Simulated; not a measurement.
# Hf4S3, PBE with spin-orbit coupling: a self-consistent calculation at fixed positions

Program: an electronic-structure code (development build), plane waves with its own PAW datasets. The cell is a known structure type with other elements put in, at an estimated volume. It was generated, and needn't be a real material.

## Input

Lengths are in Å, energies in eV and positions fractional. Keys for the starting density, mixing and convergence are left out.

```yaml
crystal:
  lattice:
    - [5.235438, 0.0, 0.0]
    - [0.0, 5.235438, 0.0]
    - [0.0, 0.0, 5.235438]
  atoms:
    - { symbol: Hf, position: [0.0, 0.0, 0.0] }
    - { symbol: Hf, position: [0.0, 0.5, 0.5] }
    - { symbol: Hf, position: [0.5, 0.0, 0.5] }
    - { symbol: Hf, position: [0.5, 0.5, 0.0] }
    - { symbol: S, position: [0.5, 0.0, 0.0] }
    - { symbol: S, position: [0.0, 0.5, 0.0] }
    - { symbol: S, position: [0.0, 0.0, 0.5] }
kpoints:
  mp_grid: { grid: [4, 4, 4], shift: [0.5, 0.5, 0.5] }
magnetization:
  noncollinear: true
  spin_orbit: true
scf:
  occupations: { method: fermi_dirac }
hamiltonian:
  pseudopotentials: { kind: paw_fr }
  xc: pbe
basis:
  ecutwfc: 420
```

## Result

- Free energy: -65672.0218 eV per cell, -9381.7174 eV per atom (its zero depends on the PAW datasets)
- Energy extrapolated to zero smearing: -65671.9283 eV per cell
- Valence electrons: 122
- k-points at the start of the run: 4
- Spin: spinor wavefunctions, with every site's spin moment under 0.01 μB

Electrons near each atom are the smooth valence density's integral over a sphere (radii in Å: Hf 1.40, S 1.32). The spheres may overlap, only waves up to 11 Å⁻¹ are summed, and the values aren't ionic charges.

| Atom | Electrons |
|---|---|
| Hf 1 | 24.00 |
| Hf 2 | 23.87 |
| Hf 3 | 23.87 |
| Hf 4 | 23.87 |
| S 5 | 5.65 |
| S 6 | 5.65 |
| S 7 | 5.65 |

Long-wave Fourier components of the smooth valence density, as its integral over the cell times exp(-iG·r), in electrons:

| h k l | d, Å | Re | Im |
|---|---|---|---|
| 0 0 1 | 5.235 | 4.39 | 0.00 |
| 0 1 0 | 5.235 | 4.39 | 0.00 |
| 1 0 0 | 5.235 | 4.39 | 0.00 |
| 0 1 1 | 3.702 | -3.34 | 0.00 |
| 0 1 -1 | 3.702 | -3.34 | 0.00 |
| 1 0 1 | 3.702 | -3.34 | 0.00 |
| 1 0 -1 | 3.702 | -3.34 | 0.00 |
| 1 1 0 | 3.702 | -3.34 | 0.00 |
| 1 -1 0 | 3.702 | -3.34 | 0.00 |
| 1 1 1 | 3.023 | 61.7 | 0.00 |
| 1 1 -1 | 3.023 | 61.7 | 0.00 |
| 1 -1 1 | 3.023 | 61.7 | 0.00 |
| 1 -1 -1 | 3.023 | 61.7 | 0.00 |
| 0 0 2 | 2.618 | 68.7 | 0.00 |

This state isn't known to be the ground state.
